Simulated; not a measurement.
# HfZn, r2SCAN: a self-consistent calculation at fixed positions

Program: an electronic-structure code (development build), plane waves with its own PAW datasets. The cell is a known structure type with other elements put in, then strained and with its atoms displaced. It was generated, and needn't be a real material.

## Input

Lengths are in Å, energies in eV and positions fractional. Keys for the starting density, mixing and convergence are left out.

```yaml
crystal:
  lattice:
    - [3.04234, 0.04733, -0.080952]
    - [0.04733, 2.993884, -0.019707]
    - [-0.099211, -0.024152, 3.858635]
  atoms:
    - { symbol: Hf, position: [0.009647, 0.071726, 0.96455] }
    - { symbol: Zn, position: [0.523408, 0.463497, 0.461756] }
kpoints:
  mp_grid: { grid: [6, 6, 5], shift: [0.5, 0.0, 0.5] }
magnetization:
  spin_polarized: false
scf:
  occupations: { method: fermi_dirac, width: 0.0671 }
  lower_state_search: "off"
hamiltonian:
  pseudopotentials: { kind: paw }
  xc: r2scan
basis:
  ecutwfc: 500
```

## Result

- Free energy: -19058.8454 eV per cell, -9529.4227 eV per atom (its zero depends on the PAW datasets)
- Energy extrapolated to zero smearing: -19058.8356 eV per cell
- Valence electrons: 38
- k-points at the start of the run: 90
- Spin: not polarised

Electrons near each atom are the smooth valence density's integral over a sphere (radii in Å: Hf 1.40, Zn 1.40). The spheres may overlap, only waves up to 11 Å⁻¹ are summed, and the values aren't ionic charges.

| Atom | Electrons |
|---|---|
| Hf 1 | 24.08 |
| Zn 2 | 11.61 |

Long-wave Fourier components of the smooth valence density, as its integral over the cell times exp(-iG·r), in electrons:

| h k l | d, Å | Re | Im |
|---|---|---|---|
| 0 0 1 | 3.854 | 10.3 | 2.15 |
| 1 0 0 | 3.038 | 8.99 | 0.20 |
| 0 1 0 | 2.993 | 7.31 | -9.51 |
| 1 0 -1 | 2.449 | 21.1 | -6.97 |
| 0 1 -1 | 2.377 | 18.6 | -9.09 |
| 0 1 1 | 2.351 | 20.4 | 0.03 |
| 1 0 1 | 2.328 | 21.1 | 2.95 |
| 1 1 0 | 2.166 | 18.2 | -5.88 |
| 1 -1 0 | 2.100 | 17.9 | 2.40 |
| 0 0 2 | 1.927 | 16.0 | 7.87 |
| 1 1 -1 | 1.926 | 2.60 | -6.83 |
| 1 -1 -1 | 1.866 | 6.18 | 5.30 |
| 1 1 1 | 1.853 | 5.04 | -5.02 |
| 1 -1 1 | 1.823 | 3.11 | 7.02 |

This state isn't known to be the ground state.
